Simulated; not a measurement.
# WGa, PBE: a self-consistent calculation at fixed positions

Program: an electronic-structure code (development build), plane waves with its own PAW datasets. The cell is a known structure type with other elements put in, at an estimated volume. It was generated, and needn't be a real material.

## Input

Lengths are in Å, energies in eV and positions fractional. Keys for the starting density, mixing and convergence are left out.

```yaml
crystal:
  lattice:
    - [1.64354678, 2.84670275, 0.0]
    - [-1.64354678, 2.84670275, 0.0]
    - [0.0, 0.0, 3.20884035]
  atoms:
    - { symbol: W, position: [0.0, 0.0, 0.0], spin: 1, spin_axis: [1.0, 0.0, 0.0] }
    - { symbol: Ga, position: [0.6667, 0.6666, 0.5] }
kpoints:
  mp_grid: { grid: [6, 6, 6], shift: [0.0, 0.0, 0.5] }
magnetization:
  noncollinear: true
  spin_orbit: false
  spin_spiral: { q: [0.0, 0.0, 0.0] }
scf:
  occupations: { method: gaussian, width: 0.0966 }
hamiltonian:
  pseudopotentials: { kind: paw }
  xc: pbe
basis:
  ecutwfc: 420
```

## Result

- Free energy: -14166.0541 eV per cell, -7083.0271 eV per atom (its zero depends on the PAW datasets)
- Energy extrapolated to zero smearing: -14166.0472 eV per cell
- Valence electrons: 27
- k-points at the start of the run: 39
- Spin: spinor wavefunctions, with every site's spin moment under 0.01 μB

Electrons near each atom are the smooth valence density's integral over a sphere (radii in Å: W 1.40, Ga 1.40). The spheres may overlap, only waves up to 11 Å⁻¹ are summed, and the values aren't ionic charges.

| Atom | Electrons |
|---|---|
| W 1 | 12.66 |
| Ga 2 | 12.98 |

Long-wave Fourier components of the smooth valence density, as its integral over the cell times exp(-iG·r), in electrons:

| h k l | d, Å | Re | Im |
|---|---|---|---|
| 0 0 1 | 3.209 | -1.61 | 0.00 |
| 0 1 0 | 2.847 | 2.47 | 7.63 |
| 1 1 0 | 2.847 | 2.48 | -7.63 |
| 1 0 0 | 2.847 | 2.48 | 7.63 |
| 0 1 1 | 2.130 | 7.98 | -6.26 |
| 0 1 -1 | 2.130 | 7.98 | -6.26 |
| 1 1 1 | 2.130 | 7.97 | 6.27 |
| 1 1 -1 | 2.130 | 7.97 | 6.27 |
| 1 0 1 | 2.130 | 7.97 | -6.27 |
| 1 0 -1 | 2.130 | 7.97 | -6.27 |
| 1 2 0 | 1.643 | 8.34 | 0.00 |
| 1 -1 0 | 1.643 | 8.34 | 0.00 |
| 2 1 0 | 1.643 | 8.34 | 0.00 |
| 0 0 2 | 1.604 | 7.92 | 0.00 |

This state isn't known to be the ground state.
